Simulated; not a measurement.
# Ag6S4K2, PBE: a self-consistent calculation at fixed positions

Program: an electronic-structure code (development build), plane waves with its own PAW datasets. The cell is a known structure type with other elements put in, then strained and with its atoms displaced. It was generated, and needn't be a real material.

## Input

Lengths are in Å, energies in eV and positions fractional. Keys for the starting density, mixing and convergence are left out.

```yaml
crystal:
  lattice:
    - [-0.030969, 4.317757, 0.04506]
    - [8.231335, -2.217394, 0.077804]
    - [3.444511, -0.10798, -7.959162]
  atoms:
    - { symbol: Ag, position: [0.102972, 0.112588, 0.582976] }
    - { symbol: Ag, position: [0.003494, 0.923513, 0.411182] }
    - { symbol: S, position: [0.501139, 0.017693, 0.751602] }
    - { symbol: S, position: [0.45988, 0.972823, 0.215196] }
    - { symbol: Ag, position: [0.557608, 0.233482, 0.361452] }
    - { symbol: Ag, position: [0.433542, 0.830044, 0.64124] }
    - { symbol: Ag, position: [0.597182, 0.372114, 0.572525] }
    - { symbol: Ag, position: [0.225628, 0.562466, 0.474422] }
    - { symbol: S, position: [0.263896, 0.371598, 0.327684] }
    - { symbol: S, position: [0.84185, 0.649902, 0.694507] }
    - { symbol: K, position: [0.173519, 0.273034, 0.97363] }
    - { symbol: K, position: [0.847898, 0.75331, 0.064455] }
kpoints:
  mp_grid: { grid: [4, 3, 3], shift: [0.5, 0.5, 0.5] }
magnetization:
  spin_polarized: false
scf:
  occupations: { method: fermi_dirac }
  lower_state_search: "off"
hamiltonian:
  pseudopotentials: { kind: paw }
  xc: pbe
basis:
  ecutwfc: 420
```

## Result

- Free energy: -52226.0559 eV per cell, -4352.1713 eV per atom (its zero depends on the PAW datasets)
- Energy extrapolated to zero smearing: -52226.0529 eV per cell
- Valence electrons: 156
- k-points at the start of the run: 18
- Spin: not polarised

Electrons near each atom are the smooth valence density's integral over a sphere (radii in Å: Ag 1.40, S 1.32, K 1.40). The spheres may overlap, only waves up to 11 Å⁻¹ are summed, and the values aren't ionic charges.

| Atom | Electrons |
|---|---|
| Ag 1 | 18.43 |
| Ag 2 | 18.15 |
| S 3 | 5.60 |
| S 4 | 5.21 |
| Ag 5 | 18.73 |
| Ag 6 | 18.39 |
| Ag 7 | 18.25 |
| Ag 8 | 18.06 |
| S 9 | 6.17 |
| S 10 | 5.22 |
| K 11 | 7.80 |
| K 12 | 7.80 |

Long-wave Fourier components of the smooth valence density, as its integral over the cell times exp(-iG·r), in electrons:

| h k l | d, Å | Re | Im |
|---|---|---|---|
| 0 0 1 | 7.999 | -74.6 | 3.20 |
| 0 1 0 | 7.580 | 13.8 | -10.4 |
| 0 1 1 | 7.017 | -11.4 | 10.2 |
| 0 1 -1 | 4.675 | 7.54 | 7.57 |
| 0 1 2 | 4.285 | -0.81 | -8.34 |
| 1 -1 0 | 4.157 | 11.0 | -14.6 |
| 1 0 0 | 4.146 | -10.3 | -18.6 |
| 0 2 1 | 4.089 | -12.8 | -4.58 |
| 0 0 2 | 4.000 | 29.4 | -9.82 |
| 1 -1 -1 | 3.895 | 9.44 | 13.0 |
| 1 0 1 | 3.817 | 10.3 | 8.34 |
| 0 2 0 | 3.790 | -7.46 | 13.7 |
| 1 0 -1 | 3.559 | 4.86 | 20.4 |
| 1 -1 1 | 3.512 | -8.81 | 5.01 |

This state isn't known to be the ground state.
